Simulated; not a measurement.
# CmAs, a composed functional +U: a self-consistent calculation at fixed positions

Program: an electronic-structure code (development build), plane waves with its own PAW datasets. The cell matches entry 1008976 of the Crystallography Open Database, at 1.042 times its volume per atom.

## Input

Lengths are in Å, energies in eV and positions fractional. Keys for the starting density, mixing and convergence are left out.

```yaml
crystal:
  lattice:
    - [0.0, 2.990952, 2.990952]
    - [2.990952, 0.0, 2.990952]
    - [2.990952, 2.990952, 0.0]
  atoms:
    - { symbol: Cm, position: [0.5, 0.5, 0.5] }
    - { symbol: As, position: [0.0, 0.0, 0.0] }
kpoints:
  mp_grid: { grid: [5, 5, 5], shift: [0.0, 0.0, 0.0] }
magnetization:
  spin_polarized: false
scf:
  occupations: { method: gaussian, width: 0.2954 }
hamiltonian:
  pseudopotentials: { kind: paw }
  xc:
    exchange: { pbe: { weight: 1.0, kappa: 0.816, mu: 0.2112 } }
    correlation: lda
  hubbard:
    projectors: all-electron-ortho-atomic
    sites: [{ species: Cm, l: f, u_eff: 5.12 }]
basis:
  ecutwfc: 420
```

## Result

- Free energy: -21175.8062 eV per cell, -10587.9031 eV per atom (its zero depends on the PAW datasets)
- Energy extrapolated to zero smearing: -21175.7739 eV per cell
- Valence electrons: 33
- k-points at the start of the run: 63 (the crystal's symmetry wasn't imposed)
- Spin: not polarised

Electrons near each atom are the smooth valence density's integral over a sphere (radii in Å: Cm 1.40, As 1.40). The spheres may overlap, only waves up to 11 Å⁻¹ are summed, and the values aren't ionic charges.

| Atom | Electrons |
|---|---|
| Cm 1 | 15.54 |
| As 2 | 14.21 |

Eigenvalues of the Hubbard occupation matrices (for one spin):

- Cm 1 5f: 0.00 0.00 0.01 0.93 0.93 0.98 0.99

Long-wave Fourier components of the smooth valence density, as its integral over the cell times exp(-iG·r), in electrons:

| h k l | d, Å | Re | Im |
|---|---|---|---|
| 0 0 1 | 3.454 | 0.03 | 0.00 |
| 0 1 0 | 3.454 | 0.03 | 0.00 |
| 1 0 0 | 3.454 | 0.03 | 0.00 |
| 1 1 1 | 3.454 | -0.03 | 0.00 |
| 0 1 1 | 2.991 | 19.8 | 0.00 |
| 1 0 1 | 2.991 | 19.8 | 0.00 |
| 1 1 0 | 2.991 | 19.8 | 0.00 |
| 0 1 -1 | 2.115 | 13.7 | 0.00 |
| 1 0 -1 | 2.115 | 13.7 | 0.00 |
| 1 1 2 | 2.115 | 13.7 | 0.00 |
| 1 2 1 | 2.115 | 13.7 | 0.00 |
| 1 -1 0 | 2.115 | 13.7 | 0.00 |
| 2 1 1 | 2.115 | 13.7 | 0.00 |
| 1 1 -1 | 1.804 | 1.75 | 0.00 |

This state isn't known to be the ground state.
